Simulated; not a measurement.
# I2As, PBE: a self-consistent calculation at fixed positions

Program: an electronic-structure code (development build), plane waves with its own PAW datasets. The cell is a known structure type with other elements put in, then strained and with its atoms displaced. It was generated, and needn't be a real material.

## Input

Lengths are in Å, energies in eV and positions fractional. Keys for the starting density, mixing and convergence are left out.

```yaml
crystal:
  lattice:
    - [-0.043538, 3.12384, 3.062883]
    - [3.00308, 0.006637, 3.012708]
    - [3.009899, 3.080483, -0.000182]
  atoms:
    - { symbol: I, position: [0.284548, 0.246789, 0.240042] }
    - { symbol: I, position: [0.74982, 0.747144, 0.783729] }
    - { symbol: As, position: [0.022647, 0.964261, 0.973368] }
kpoints:
  mp_grid: { grid: [5, 5, 5], shift: [0.5, 0.0, 0.5] }
magnetization:
  spin_polarized: false
scf:
  occupations: { method: fermi_dirac }
  lower_state_search: "off"
hamiltonian:
  pseudopotentials: { kind: paw }
  xc: pbe
basis:
  ecutwfc: 420
```

## Result

- Free energy: -19874.3780 eV per cell, -6624.7927 eV per atom (its zero depends on the PAW datasets)
- Energy extrapolated to zero smearing: -19874.3498 eV per cell
- Valence electrons: 49
- k-points at the start of the run: 63
- Spin: not polarised

Electrons near each atom are the smooth valence density's integral over a sphere (radii in Å: I 1.40, As 1.40). The spheres may overlap, only waves up to 11 Å⁻¹ are summed, and the values aren't ionic charges.

| Atom | Electrons |
|---|---|
| I 1 | 15.50 |
| I 2 | 15.52 |
| As 3 | 14.67 |

Long-wave Fourier components of the smooth valence density, as its integral over the cell times exp(-iG·r), in electrons:

| h k l | d, Å | Re | Im |
|---|---|---|---|
| 1 0 0 | 3.580 | 8.50 | -1.30 |
| 0 0 1 | 3.514 | 13.9 | 1.57 |
| 1 1 1 | 3.512 | 9.98 | 2.80 |
| 0 1 0 | 3.502 | 10.7 | 2.43 |
| 1 0 1 | 3.098 | -10.1 | 4.03 |
| 1 1 0 | 3.037 | -10.1 | 2.65 |
| 0 1 1 | 3.028 | -10.8 | 5.00 |
| 2 1 1 | 2.187 | 21.8 | -3.07 |
| 1 -1 0 | 2.178 | 21.6 | -4.62 |
| 1 0 -1 | 2.162 | 21.3 | -2.82 |
| 1 1 2 | 2.153 | 20.7 | -0.21 |
| 0 1 -1 | 2.152 | 21.8 | 1.76 |
| 1 2 1 | 2.127 | 20.7 | 1.45 |
| 2 0 1 | 1.879 | 7.53 | -1.05 |

This state isn't known to be the ground state.
